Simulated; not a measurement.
# YRbS2, r2SCAN0: a self-consistent calculation at fixed positions

Program: an electronic-structure code (development build), plane waves with its own PAW datasets. The cell matches entry 2105804 of the Crystallography Open Database, at 1.027 times its volume per atom.

## Input

Lengths are in Å, energies in eV and positions fractional. Keys for the starting density, mixing and convergence are left out.

```yaml
crystal:
  lattice:
    - [4.080422, 0.0, 0.0]
    - [-2.040211, 3.533756, 0.0]
    - [-2.040211, 1.177919, 7.67667]
  atoms:
    - { symbol: "Y", position: [0.5, 0.5, 0.5] }
    - { symbol: Rb, position: [0.0, 0.0, 0.0] }
    - { symbol: S, position: [0.2309, 0.7691, 0.6927] }
    - { symbol: S, position: [0.7691, 0.2309, 0.3073] }
kpoints:
  mp_grid: { grid: [3, 3, 2], shift: [0, 0, 0] }
magnetization:
  spin_polarized: false
scf:
  occupations: { method: fermi_dirac }
hamiltonian:
  pseudopotentials: { kind: paw }
  xc: r2scan0
basis:
  ecutwfc: 500
```

## Result

The hybrid ran on the mesh above. Its free energy and density were then corrected to a 5×5×3 mesh, by adding the change that an r2SCAN run showed between the two meshes.

- Free energy: -8957.1291 eV per cell, -2239.2823 eV per atom (its zero depends on the PAW datasets)
- Valence electrons: 32
- k-points at the start of the run: 8
- Spin: not polarised

Electrons near each atom are the smooth valence density's integral over a sphere (radii in Å: Y 1.40, Rb 1.40, S 1.32). The spheres may overlap, only waves up to 11 Å⁻¹ are summed, and the values aren't ionic charges.

| Atom | Electrons |
|---|---|
| Y 1 | 8.71 |
| Rb 2 | 7.48 |
| S 3 | 5.42 |
| S 4 | 5.42 |

Long-wave Fourier components of the smooth valence density, as its integral over the cell times exp(-iG·r), in electrons:

| h k l | d, Å | Re | Im |
|---|---|---|---|
| 0 0 1 | 7.677 | -5.56 | 0.00 |
| 0 0 2 | 3.838 | 6.18 | 0.00 |
| 1 0 0 | 3.493 | -0.21 | 0.00 |
| 1 -1 -1 | 3.493 | -0.21 | 0.00 |
| 0 1 0 | 3.493 | -0.21 | 0.00 |
| 1 0 -1 | 3.378 | 4.31 | 0.00 |
| 1 -1 0 | 3.378 | 4.31 | 0.00 |
| 0 1 1 | 3.378 | 4.31 | 0.00 |
| 0 1 -1 | 3.012 | 14.3 | 0.00 |
| 1 0 1 | 3.012 | 14.3 | 0.00 |
| 1 -1 -2 | 3.012 | 14.3 | 0.00 |
| 0 1 2 | 2.804 | 1.68 | 0.00 |
| 1 0 -2 | 2.804 | 1.68 | 0.00 |
| 1 -1 1 | 2.804 | 1.68 | 0.00 |

This state isn't known to be the ground state.
